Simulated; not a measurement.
# PbTiO3, PBE with spin-orbit coupling: a self-consistent calculation at fixed positions

Program: an electronic-structure code (development build), plane waves with its own PAW datasets. The cell is strained, with displaced atoms. It was generated, and needn't be a real material.

## Input

Lengths are in Å, energies in eV and positions fractional. Keys for the starting density, mixing and convergence are left out.

```yaml
crystal:
  lattice:
    - [3.889499, 0.005283, 0.012397]
    - [0.005283, 3.882471, -0.012833]
    - [0.012397, -0.012833, 3.862104]
  atoms:
    - { symbol: Pb, position: [0.969016, 0.007726, 0.974974] }
    - { symbol: Ti, position: [0.463808, 0.487239, 0.485662], spin: 1, spin_axis: [0.00321, -0.00332, 0.99999] }
    - { symbol: O, position: [0.979298, 0.458178, 0.530408] }
    - { symbol: O, position: [0.50853, 0.038937, 0.520029] }
    - { symbol: O, position: [0.461259, 0.462521, 0.982066] }
kpoints:
  mp_grid: { grid: [5, 5, 5], shift: [0.5, 0.0, 0.0] }
magnetization:
  noncollinear: true
  spin_orbit: true
scf:
  occupations: { method: fermi_dirac }
hamiltonian:
  pseudopotentials: { kind: paw_fr }
  xc: pbe
basis:
  ecutwfc: 420
```

## Result

- Free energy: -16149.9734 eV per cell, -3229.9947 eV per atom (its zero depends on the PAW datasets)
- Energy extrapolated to zero smearing: -16149.9734 eV per cell
- Valence electrons: 44
- k-points at the start of the run: 125
- Spin: spinor wavefunctions, with every site's spin moment under 0.01 μB

Electrons near each atom are the smooth valence density's integral over a sphere (radii in Å: Pb 1.40, Ti 1.40, O 0.95). The spheres may overlap, only waves up to 11 Å⁻¹ are summed, and the values aren't ionic charges.

| Atom | Electrons |
|---|---|
| Pb 1 | 11.88 |
| Ti 2 | 12.39 |
| O 3 | 5.74 |
| O 4 | 5.77 |
| O 5 | 5.74 |

Long-wave Fourier components of the smooth valence density, as the integral over the cell of the density times exp(-iG·r), in electrons:

| h k l | d, Å | Re | Im |
|---|---|---|---|
| 1 0 0 | 3.889 | -4.18 | -0.44 |
| 0 1 0 | 3.882 | -4.19 | -4.89 |
| 0 0 1 | 3.862 | -4.31 | 2.84 |
| 1 1 0 | 2.752 | 8.88 | 4.66 |
| 1 0 1 | 2.749 | 8.69 | 2.43 |
| 0 1 -1 | 2.747 | 8.73 | 0.48 |
| 1 -1 0 | 2.744 | 9.07 | 2.35 |
| 1 0 -1 | 2.732 | 9.33 | -0.39 |
| 0 1 1 | 2.729 | 9.55 | 2.28 |
| 1 -1 1 | 2.247 | 9.81 | 0.25 |
| 1 1 -1 | 2.241 | 9.51 | 1.34 |
| 1 1 1 | 2.241 | 9.47 | 0.60 |
| 1 -1 -1 | 2.227 | 9.95 | 1.07 |
| 2 0 0 | 1.945 | 16.3 | 5.37 |

This state isn't known to be the ground state.
